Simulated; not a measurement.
# P4O8, PBE: a self-consistent calculation at fixed positions

Program: an electronic-structure code (development build), plane waves with its own PAW datasets. The cell is disordered. It was generated, and needn't be a real material.

## Input

Lengths are in Å, energies in eV and positions fractional. Keys for the starting density, mixing and convergence are left out.

```yaml
crystal:
  lattice:
    - [6.022032, -1.061467, 0.126271]
    - [0.621854, 5.803128, -0.321658]
    - [-0.610624, 0.001221, 5.404413]
  atoms:
    - { symbol: P, position: [0.286154, 0.621869, 0.013786] }
    - { symbol: P, position: [0.701396, 0.393838, 0.011872] }
    - { symbol: O, position: [0.003621, 0.885259, 0.205035] }
    - { symbol: O, position: [0.919318, 0.663989, 0.740675] }
    - { symbol: O, position: [0.72492, 0.379232, 0.48981] }
    - { symbol: O, position: [0.23693, 0.201018, 0.15658] }
    - { symbol: P, position: [0.97919, 0.108276, 0.722977] }
    - { symbol: P, position: [0.632554, 0.807252, 0.406087] }
    - { symbol: O, position: [0.407897, 0.109993, 0.747821] }
    - { symbol: O, position: [0.217581, 0.790908, 0.546334] }
    - { symbol: O, position: [0.375504, 0.450655, 0.568855] }
    - { symbol: O, position: [0.643289, 0.855528, 0.902051] }
kpoints:
  mp_grid: { grid: [3, 3, 4], shift: [0.0, 0.5, 0.5] }
magnetization:
  spin_polarized: false
scf:
  occupations: { method: fermi_dirac }
  lower_state_search: "off"
hamiltonian:
  pseudopotentials: { kind: paw }
  xc: pbe
basis:
  ecutwfc: 420
```

## Result

- Free energy: -7522.5254 eV per cell, -626.8771 eV per atom (its zero depends on the PAW datasets)
- Energy extrapolated to zero smearing: -7522.3101 eV per cell
- Valence electrons: 68
- k-points at the start of the run: 18
- Spin: not polarised

Electrons near each atom are the smooth valence density's integral over a sphere (radii in Å: P 1.39, O 0.95). The spheres may overlap, only waves up to 11 Å⁻¹ are summed, and the values aren't ionic charges.

| Atom | Electrons |
|---|---|
| P 1 | 3.49 |
| P 2 | 3.54 |
| O 3 | 5.16 |
| O 4 | 5.20 |
| O 5 | 5.20 |
| O 6 | 5.15 |
| P 7 | 3.46 |
| P 8 | 3.48 |
| O 9 | 5.15 |
| O 10 | 5.15 |
| O 11 | 5.13 |
| O 12 | 5.20 |

Long-wave Fourier components of the smooth valence density, as its integral over the cell times exp(-iG·r), in electrons:

| h k l | d, Å | Re | Im |
|---|---|---|---|
| 1 0 0 | 6.074 | -1.70 | -2.43 |
| 0 1 0 | 5.816 | 1.42 | 5.08 |
| 0 0 1 | 5.402 | -3.63 | 8.56 |
| 1 -1 0 | 4.368 | 6.20 | -9.64 |
| 1 0 -1 | 4.242 | 3.98 | 5.93 |
| 0 1 -1 | 4.111 | 8.64 | 1.43 |
| 1 1 0 | 4.051 | 0.14 | 3.18 |
| 1 0 1 | 3.859 | -0.89 | -2.85 |
| 0 1 1 | 3.821 | 4.14 | -1.45 |
| 1 1 -1 | 3.435 | -7.75 | 6.46 |
| 1 -1 -1 | 3.419 | 3.05 | 11.0 |
| 1 -1 1 | 3.374 | 6.29 | -1.68 |
| 1 1 1 | 3.077 | -13.0 | -7.10 |
| 2 0 0 | 3.037 | -6.24 | 2.51 |

This state isn't known to be the ground state.
